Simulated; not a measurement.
# NaNbO3, PBE0: a self-consistent calculation at fixed positions

Program: an electronic-structure code (development build), plane waves with its own PAW datasets. The cell is strained, with displaced atoms. It was generated, and needn't be a real material.

## Input

Lengths are in Å, energies in eV and positions fractional. Keys for the starting density, mixing and convergence are left out.

```yaml
crystal:
  lattice:
    - [3.862123, -0.063009, 0.025491]
    - [-0.063009, 4.005535, 0.069278]
    - [0.025491, 0.069278, 3.980773]
  atoms:
    - { symbol: Na, position: [0.029356, 0.998418, 0.985452] }
    - { symbol: Nb, position: [0.481789, 0.516524, 0.511197] }
    - { symbol: O, position: [0.419592, 0.512739, 0.955076] }
    - { symbol: O, position: [0.002827, 0.520545, 0.487641] }
    - { symbol: O, position: [0.529916, 0.962095, 0.480918] }
kpoints:
  mp_grid: { grid: [2, 2, 2], shift: [0, 0, 0] }
magnetization:
  spin_polarized: false
scf:
  occupations: { method: fermi_dirac }
hamiltonian:
  pseudopotentials: { kind: paw }
  xc: pbe0
basis:
  ecutwfc: 420
```

## Result

The hybrid ran on the mesh above. Its free energy and density were then corrected to a 5×5×5 mesh, by adding the change that a PBE run showed between the two meshes.

- Free energy: -7747.0221 eV per cell, -1549.4044 eV per atom (its zero depends on the PAW datasets)
- Valence electrons: 40
- k-points at the start of the run: 8
- Spin: not polarised

Electrons near each atom are the smooth valence density's integral over a sphere (radii in Å: Na 1.40, Nb 1.40, O 0.95). The spheres may overlap, only waves up to 11 Å⁻¹ are summed, and the values aren't ionic charges.

| Atom | Electrons |
|---|---|
| Na 1 | 8.23 |
| Nb 2 | 12.61 |
| O 3 | 5.86 |
| O 4 | 5.87 |
| O 5 | 5.85 |

Long-wave Fourier components of the smooth valence density, as the integral over the cell of the density times exp(-iG·r), in electrons:

| h k l | d, Å | Re | Im |
|---|---|---|---|
| 0 1 0 | 4.002 | -6.39 | 3.33 |
| 0 0 1 | 3.979 | -6.48 | 1.72 |
| 1 0 0 | 3.860 | -5.42 | -3.93 |
| 0 1 1 | 2.872 | 8.63 | -3.19 |
| 1 -1 0 | 2.825 | 7.67 | 3.88 |
| 1 0 1 | 2.790 | 9.42 | -4.01 |
| 0 1 -1 | 2.773 | 8.35 | -0.58 |
| 1 0 -1 | 2.752 | 7.64 | -2.44 |
| 1 1 0 | 2.735 | 7.61 | 1.09 |
| 1 -1 -1 | 2.319 | 11.4 | -3.82 |
| 1 1 1 | 2.290 | 11.0 | 2.57 |
| 1 -1 1 | 2.288 | 10.5 | 1.04 |
| 1 1 -1 | 2.219 | 11.4 | -2.41 |
| 0 2 0 | 2.001 | 17.7 | -0.46 |

This state isn't known to be the ground state.
